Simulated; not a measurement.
# SiAg3, PBE: a self-consistent calculation at fixed positions

Program: an electronic-structure code (development build), plane waves with its own PAW datasets. The cell is a known structure type with other elements put in, at an estimated volume, with no exact symmetry. It was generated, and needn't be a real material.

## Input

Lengths are in Å, energies in eV and positions fractional. Keys for the starting density, mixing and convergence are left out.

```yaml
crystal:
  lattice:
    - [2.75883021, -0.02250481, -0.00110989]
    - [-0.03612049, 4.58680163, -0.02392077]
    - [-0.00192474, -0.02583246, 4.81608055]
  atoms:
    - { symbol: Si, position: [0.031671, 0.998799, 0.985332] }
    - { symbol: Ag, position: [0.480409, 0.952636, 0.423915] }
    - { symbol: Ag, position: [0.929713, 0.51161, 0.669951] }
    - { symbol: Ag, position: [0.548996, 0.526723, 0.146596] }
kpoints:
  mp_grid: { grid: [6, 4, 4], shift: [0.0, 0.0, 0.5] }
magnetization:
  spin_polarized: false
scf:
  occupations: { method: fermi_dirac }
hamiltonian:
  pseudopotentials: { kind: paw }
  xc: pbe
basis:
  ecutwfc: 420
```

## Result

- Free energy: -23405.2748 eV per cell, -5851.3187 eV per atom (its zero depends on the PAW datasets)
- Energy extrapolated to zero smearing: -23405.2510 eV per cell
- Valence electrons: 61
- k-points at the start of the run: 48
- Spin: not polarised

Electrons near each atom are the smooth valence density's integral over a sphere (radii in Å: Si 1.40, Ag 1.40). The spheres may overlap, only waves up to 11 Å⁻¹ are summed, and the values aren't ionic charges.

| Atom | Electrons |
|---|---|
| Si 1 | 3.38 |
| Ag 2 | 18.44 |
| Ag 3 | 18.31 |
| Ag 4 | 18.47 |

Long-wave Fourier components of the smooth valence density, as its integral over the cell times exp(-iG·r), in electrons:

| h k l | d, Å | Re | Im |
|---|---|---|---|
| 0 0 1 | 4.816 | -9.82 | -5.85 |
| 0 1 0 | 4.586 | -13.9 | 8.41 |
| 0 1 -1 | 3.339 | -14.4 | 4.41 |
| 0 1 1 | 3.304 | -8.86 | -9.60 |
| 1 0 0 | 2.759 | -11.5 | 7.03 |
| 0 0 2 | 2.408 | -2.03 | -10.2 |
| 1 0 -1 | 2.395 | 0.96 | -20.0 |
| 1 0 1 | 2.393 | -2.98 | 21.6 |
| 1 -1 0 | 2.381 | -8.52 | -4.78 |
| 1 1 0 | 2.347 | -9.37 | -12.5 |
| 0 2 0 | 2.293 | 27.5 | 0.84 |
| 0 1 -2 | 2.141 | 12.5 | -22.7 |
| 1 -1 1 | 2.138 | 21.0 | -10.0 |
| 1 -1 -1 | 2.130 | 13.6 | 9.86 |

This state isn't known to be the ground state.
